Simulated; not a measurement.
# TeBa, r2SCAN: a self-consistent calculation at fixed positions

Program: an electronic-structure code (development build), plane waves with its own PAW datasets. The cell is a known structure type with other elements put in, then strained and with its atoms displaced. It was generated, and needn't be a real material.

## Input

Lengths are in Å, energies in eV and positions fractional. Keys for the starting density, mixing and convergence are left out.

```yaml
crystal:
  lattice:
    - [0.00903, 3.462836, 3.477651]
    - [3.432005, 0.045376, 3.441305]
    - [3.46489, 3.459375, 0.012491]
  atoms:
    - { symbol: Te, position: [0.258054, 0.242087, 0.230323] }
    - { symbol: Ba, position: [0.959456, 0.992977, 0.997155] }
kpoints:
  mp_grid: { grid: [5, 5, 5], shift: [0.0, 0.5, 0.5] }
magnetization:
  spin_polarized: false
scf:
  occupations: { method: fermi_dirac }
  lower_state_search: "off"
hamiltonian:
  pseudopotentials: { kind: paw }
  xc: r2scan
basis:
  ecutwfc: 500
```

## Result

- Free energy: -12961.2667 eV per cell, -6480.6333 eV per atom (its zero depends on the PAW datasets)
- Energy extrapolated to zero smearing: -12961.2667 eV per cell
- Valence electrons: 26
- k-points at the start of the run: 63
- Spin: not polarised

Electrons near each atom are the smooth valence density's integral over a sphere (radii in Å: Te 1.40, Ba 1.40). The spheres may overlap, only waves up to 11 Å⁻¹ are summed, and the values aren't ionic charges.

| Atom | Electrons |
|---|---|
| Te 1 | 14.46 |
| Ba 2 | 7.55 |

Long-wave Fourier components of the smooth valence density, as its integral over the cell times exp(-iG·r), in electrons:

| h k l | d, Å | Re | Im |
|---|---|---|---|
| 1 1 1 | 4.004 | 3.50 | 13.4 |
| 1 0 0 | 3.990 | 4.39 | -10.5 |
| 0 0 1 | 3.985 | 6.63 | -11.6 |
| 0 1 0 | 3.934 | 5.66 | -11.5 |
| 1 1 0 | 3.453 | -6.43 | 1.27 |
| 0 1 1 | 3.444 | -6.08 | -1.55 |
| 1 0 1 | 3.438 | -6.36 | 0.38 |
| 2 1 1 | 2.454 | 9.47 | 1.71 |
| 1 1 2 | 2.448 | 9.49 | 2.58 |
| 1 0 -1 | 2.447 | 9.60 | -0.83 |
| 1 2 1 | 2.430 | 9.46 | 2.04 |
| 0 1 -1 | 2.419 | 9.62 | -0.51 |
| 1 -1 0 | 2.418 | 9.49 | -0.33 |
| 2 1 0 | 2.091 | 1.37 | 6.87 |

This state isn't known to be the ground state.
